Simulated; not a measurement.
# Ir2Si2Nd, PBE: a self-consistent calculation at fixed positions

Program: an electronic-structure code (development build), plane waves with its own PAW datasets. The cell is a known structure type with other elements put in, at an estimated volume. It was generated, and needn't be a real material.

## Input

Lengths are in Å, energies in eV and positions fractional. Keys for the starting density, mixing and convergence are left out.

```yaml
crystal:
  lattice:
    - [0.0, 4.083378, 0.0]
    - [4.083378, 0.0, 0.0]
    - [2.041689, 2.041689, -5.033118]
  atoms:
    - { symbol: Ir, position: [0.75, 0.25, 0.5] }
    - { symbol: Ir, position: [0.25, 0.75, 0.5] }
    - { symbol: Si, position: [0.375, 0.375, 0.25] }
    - { symbol: Si, position: [0.625, 0.625, 0.75] }
    - { symbol: Nd, position: [0.0, 0.0, 0.0] }
kpoints:
  mp_grid: { grid: [5, 5, 4], shift: [0.5, 0.5, 0.0] }
magnetization:
  spin_polarized: false
scf:
  occupations: { method: fermi_dirac }
  lower_state_search: "off"
hamiltonian:
  pseudopotentials: { kind: paw }
  xc: pbe
basis:
  ecutwfc: 420
```

## Result

- Free energy: -32476.9384 eV per cell, -6495.3877 eV per atom (its zero depends on the PAW datasets)
- Energy extrapolated to zero smearing: -32476.6553 eV per cell
- Valence electrons: 56
- k-points at the start of the run: 33
- Spin: not polarised

Electrons near each atom are the smooth valence density's integral over a sphere (radii in Å: Ir 1.40, Si 1.40, Nd 1.40). The spheres may overlap, only waves up to 11 Å⁻¹ are summed, and the values aren't ionic charges.

| Atom | Electrons |
|---|---|
| Ir 1 | 16.27 |
| Ir 2 | 16.27 |
| Si 3 | 4.04 |
| Si 4 | 4.04 |
| Nd 5 | 11.57 |

Long-wave Fourier components of the smooth valence density, as its integral over the cell times exp(-iG·r), in electrons:

| h k l | d, Å | Re | Im |
|---|---|---|---|
| 0 0 1 | 5.033 | -17.5 | 0.00 |
| 0 1 0 | 3.784 | 5.86 | 0.00 |
| 0 1 1 | 3.784 | 5.86 | 0.00 |
| 1 0 0 | 3.784 | 5.86 | 0.00 |
| 1 0 1 | 3.784 | 5.86 | 0.00 |
| 1 1 1 | 2.887 | -11.1 | 0.00 |
| 1 -1 0 | 2.887 | -11.1 | 0.00 |
| 0 1 2 | 2.592 | 6.21 | 0.00 |
| 0 1 -1 | 2.592 | 6.21 | 0.00 |
| 1 0 2 | 2.592 | 6.21 | 0.00 |
| 1 0 -1 | 2.592 | 6.21 | 0.00 |
| 0 0 2 | 2.517 | 19.9 | 0.00 |
| 1 1 0 | 2.505 | 21.1 | 0.00 |
| 1 1 2 | 2.505 | 21.1 | 0.00 |

This state isn't known to be the ground state.
